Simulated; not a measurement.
# Ca2Ir2O6, r2SCAN: a self-consistent calculation at fixed positions

Program: an electronic-structure code (development build), plane waves with its own PAW datasets. The cell is strained, with displaced atoms. It was generated, and needn't be a real material.

## Input

Lengths are in Å, energies in eV and positions fractional. Keys for the starting density, mixing and convergence are left out.

```yaml
crystal:
  lattice:
    - [3.071967, 0.012548, -0.075825]
    - [1.516216, -4.831972, -0.074507]
    - [0.176475, -0.054065, -7.125062]
  atoms:
    - { symbol: Ca, position: [0.270246, 0.52782, 0.993751] }
    - { symbol: Ca, position: [0.704248, 0.46975, 0.504978] }
    - { symbol: Ir, position: [0.037673, 0.010435, 0.781402] }
    - { symbol: Ir, position: [0.055039, 0.018602, 0.252038] }
    - { symbol: O, position: [0.961276, 0.107819, 0.997129] }
    - { symbol: O, position: [0.059909, 0.847643, 0.510978] }
    - { symbol: O, position: [0.634696, 0.769425, 0.810477] }
    - { symbol: O, position: [0.40746, 0.267776, 0.304467] }
    - { symbol: O, position: [0.634513, 0.783718, 0.208196] }
    - { symbol: O, position: [0.304126, 0.277736, 0.719812] }
kpoints:
  mp_grid: { grid: [6, 4, 3], shift: [0.0, 0.0, 0.0] }
magnetization:
  spin_polarized: false
scf:
  occupations: { method: cold, width: 0.0111 }
  lower_state_search: "off"
hamiltonian:
  pseudopotentials: { kind: paw }
  xc: r2scan
basis:
  ecutwfc: 500
```

## Result

- Free energy: -30950.9818 eV per cell, -3095.0982 eV per atom (its zero depends on the PAW datasets)
- Energy extrapolated to zero smearing: -30950.9818 eV per cell
- Valence electrons: 90
- k-points at the start of the run: 38
- Spin: not polarised

Electrons near each atom are the smooth valence density's integral over a sphere (radii in Å: Ca 1.40, Ir 1.40, O 0.95). The spheres may overlap, only waves up to 11 Å⁻¹ are summed, and the values aren't ionic charges.

| Atom | Electrons |
|---|---|
| Ca 1 | 8.70 |
| Ca 2 | 8.76 |
| Ir 3 | 17.79 |
| Ir 4 | 17.01 |
| O 5 | 6.22 |
| O 6 | 5.74 |
| O 7 | 5.88 |
| O 8 | 5.84 |
| O 9 | 5.87 |
| O 10 | 5.88 |

Long-wave Fourier components of the smooth valence density, as its integral over the cell times exp(-iG·r), in electrons:

| h k l | d, Å | Re | Im |
|---|---|---|---|
| 0 0 1 | 7.118 | 3.25 | 0.79 |
| 0 1 0 | 4.838 | 19.2 | -1.46 |
| 0 1 1 | 4.030 | 3.50 | -0.32 |
| 0 1 -1 | 3.973 | 4.72 | 2.06 |
| 0 0 2 | 3.559 | -15.3 | 6.41 |
| 1 0 0 | 2.933 | 13.4 | -6.19 |
| 1 1 0 | 2.918 | 16.2 | -4.73 |
| 0 1 2 | 2.888 | -21.9 | 6.39 |
| 0 1 -2 | 2.846 | -23.5 | -0.37 |
| 1 0 1 | 2.753 | 3.29 | -2.07 |
| 1 1 1 | 2.750 | 0.26 | 1.22 |
| 1 0 -1 | 2.672 | 1.22 | -6.73 |
| 1 1 -1 | 2.652 | -0.01 | 2.47 |
| 0 2 0 | 2.419 | 8.53 | 1.84 |

This state isn't known to be the ground state.
